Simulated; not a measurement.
# CaPb2, r2SCAN0: a self-consistent calculation at fixed positions

Program: an electronic-structure code (development build), plane waves with its own PAW datasets. The cell is a known structure type with other elements put in, then strained and with its atoms displaced. It was generated, and needn't be a real material.

## Input

Lengths are in Å, energies in eV and positions fractional. Keys for the starting density, mixing and convergence are left out.

```yaml
crystal:
  lattice:
    - [2.104772, 3.605655, 0.021696]
    - [-2.05181, 3.575077, 0.008634]
    - [0.020293, 0.027205, 6.398671]
  atoms:
    - { symbol: Ca, position: [0.979077, 0.99066, 0.972483] }
    - { symbol: Pb, position: [0.281289, 0.35508, 0.277824] }
    - { symbol: Pb, position: [0.673487, 0.66887, 0.742255] }
kpoints:
  mp_grid: { grid: [3, 3, 2], shift: [0, 0, 0] }
magnetization:
  spin_polarized: false
scf:
  occupations: { method: cold, width: 0.0395 }
hamiltonian:
  pseudopotentials: { kind: paw }
  xc: r2scan0
basis:
  ecutwfc: 500
```

## Result

The hybrid ran on the mesh above. Its free energy and density were then corrected to a 5×5×3 mesh, by adding the change that an r2SCAN run showed between the two meshes.

- Free energy: -25656.3701 eV per cell, -8552.1234 eV per atom (its zero depends on the PAW datasets)
- Valence electrons: 38
- k-points at the start of the run: 10
- Spin: not polarised

Electrons near each atom are the smooth valence density's integral over a sphere (radii in Å: Ca 1.40, Pb 1.40). The spheres may overlap, only waves up to 11 Å⁻¹ are summed, and the values aren't ionic charges.

| Atom | Electrons |
|---|---|
| Ca 1 | 8.63 |
| Pb 2 | 11.96 |
| Pb 3 | 12.10 |

Long-wave Fourier components of the smooth valence density, as its integral over the cell times exp(-iG·r), in electrons:

| h k l | d, Å | Re | Im |
|---|---|---|---|
| 0 0 1 | 6.398 | 5.64 | 1.63 |
| 1 0 0 | 3.620 | 0.53 | 0.04 |
| 1 1 0 | 3.590 | -4.36 | 0.50 |
| 0 1 0 | 3.574 | -3.33 | 1.13 |
| 0 0 2 | 3.199 | -9.88 | 3.97 |
| 1 0 1 | 3.164 | -8.62 | 0.61 |
| 1 1 1 | 3.142 | 18.7 | 2.03 |
| 1 0 -1 | 3.138 | 20.5 | 2.86 |
| 0 1 -1 | 3.122 | 19.3 | -0.80 |
| 1 1 -1 | 3.120 | -5.41 | -1.37 |
| 0 1 1 | 3.119 | -6.22 | 2.96 |
| 1 0 2 | 2.409 | 10.1 | 2.18 |
| 1 1 2 | 2.398 | 8.61 | 2.00 |
| 1 0 -2 | 2.386 | 5.77 | -0.56 |

This state isn't known to be the ground state.
